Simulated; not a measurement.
# Pb2Ti2O6, PBE +U: a self-consistent calculation at fixed positions

Program: an electronic-structure code (development build), plane waves with its own PAW datasets. The cell matches entry 2107530 of the Crystallography Open Database, at 0.997 times its volume per atom.

## Input

Lengths are in Å, energies in eV and positions fractional. Keys for the starting density, mixing and convergence are left out.

```yaml
crystal:
  lattice:
    - [3.96004216, 0.0, 3.96004216]
    - [0.0, 3.96004216, 0.0]
    - [3.96004216, 0.0, -3.96004216]
  atoms:
    - { symbol: Pb, position: [0.0, 0.0, 0.0] }
    - { symbol: Pb, position: [0.5, 0.0, 0.5] }
    - { symbol: Ti, position: [0.0, 0.5, 0.5] }
    - { symbol: Ti, position: [0.5, 0.5, 0.0] }
    - { symbol: O, position: [0.25, 0.5, 0.75] }
    - { symbol: O, position: [0.75, 0.5, 0.25] }
    - { symbol: O, position: [0.0, 0.0, 0.5] }
    - { symbol: O, position: [0.5, 0.0, 0.0] }
    - { symbol: O, position: [0.25, 0.5, 0.25] }
    - { symbol: O, position: [0.75, 0.5, 0.75] }
kpoints:
  mp_grid: { grid: [3, 5, 3], shift: [0.0, 0.5, 0.0] }
magnetization:
  spin_polarized: false
scf:
  occupations: { method: fermi_dirac }
hamiltonian:
  pseudopotentials: { kind: paw }
  xc: pbe
  hubbard:
    projectors: all-electron-ortho-atomic
    sites: [{ species: Ti, l: d, u_eff: 4.55 }]
basis:
  ecutwfc: 420
```

## Result

- Free energy: -32217.0096 eV per cell, -3221.7010 eV per atom (its zero depends on the PAW datasets)
- Energy extrapolated to zero smearing: -32217.0096 eV per cell
- Valence electrons: 88
- k-points at the start of the run: 9
- Spin: not polarised

Electrons near each atom are the smooth valence density's integral over a sphere (radii in Å: Pb 1.40, Ti 1.40, O 0.95). The spheres may overlap, only waves up to 11 Å⁻¹ are summed, and the values aren't ionic charges.

| Atom | Electrons |
|---|---|
| Pb 1 | 11.78 |
| Pb 2 | 11.78 |
| Ti 3 | 11.70 |
| Ti 4 | 11.70 |
| O 5 | 5.71 |
| O 6 | 5.71 |
| O 7 | 5.71 |
| O 8 | 5.71 |
| O 9 | 5.71 |
| O 10 | 5.71 |

Eigenvalues of the Hubbard occupation matrices (for one spin):

- Ti 3 3d: 0.16 0.16 0.16 0.29 0.29
- Ti 4 3d: 0.16 0.16 0.16 0.29 0.29

Long-wave Fourier components of the smooth valence density, as its integral over the cell times exp(-iG·r), in electrons:

| h k l | d, Å | Re | Im |
|---|---|---|---|
| 0 1 0 | 3.960 | -8.57 | 0.00 |
| 1 0 1 | 3.960 | -8.56 | 0.00 |
| 1 0 -1 | 3.960 | -8.56 | 0.00 |
| 0 0 2 | 2.800 | 18.6 | 0.00 |
| 1 1 1 | 2.800 | 18.6 | 0.00 |
| 1 1 -1 | 2.800 | 18.6 | 0.00 |
| 1 -1 1 | 2.800 | 18.6 | 0.00 |
| 1 -1 -1 | 2.800 | 18.6 | 0.00 |
| 2 0 0 | 2.800 | 18.6 | 0.00 |
| 0 1 2 | 2.286 | 21.2 | 0.00 |
| 0 1 -2 | 2.286 | 21.2 | 0.00 |
| 2 1 0 | 2.286 | 21.2 | 0.00 |
| 2 -1 0 | 2.286 | 21.2 | 0.00 |
| 0 2 0 | 1.980 | 35.8 | 0.00 |

This state isn't known to be the ground state.
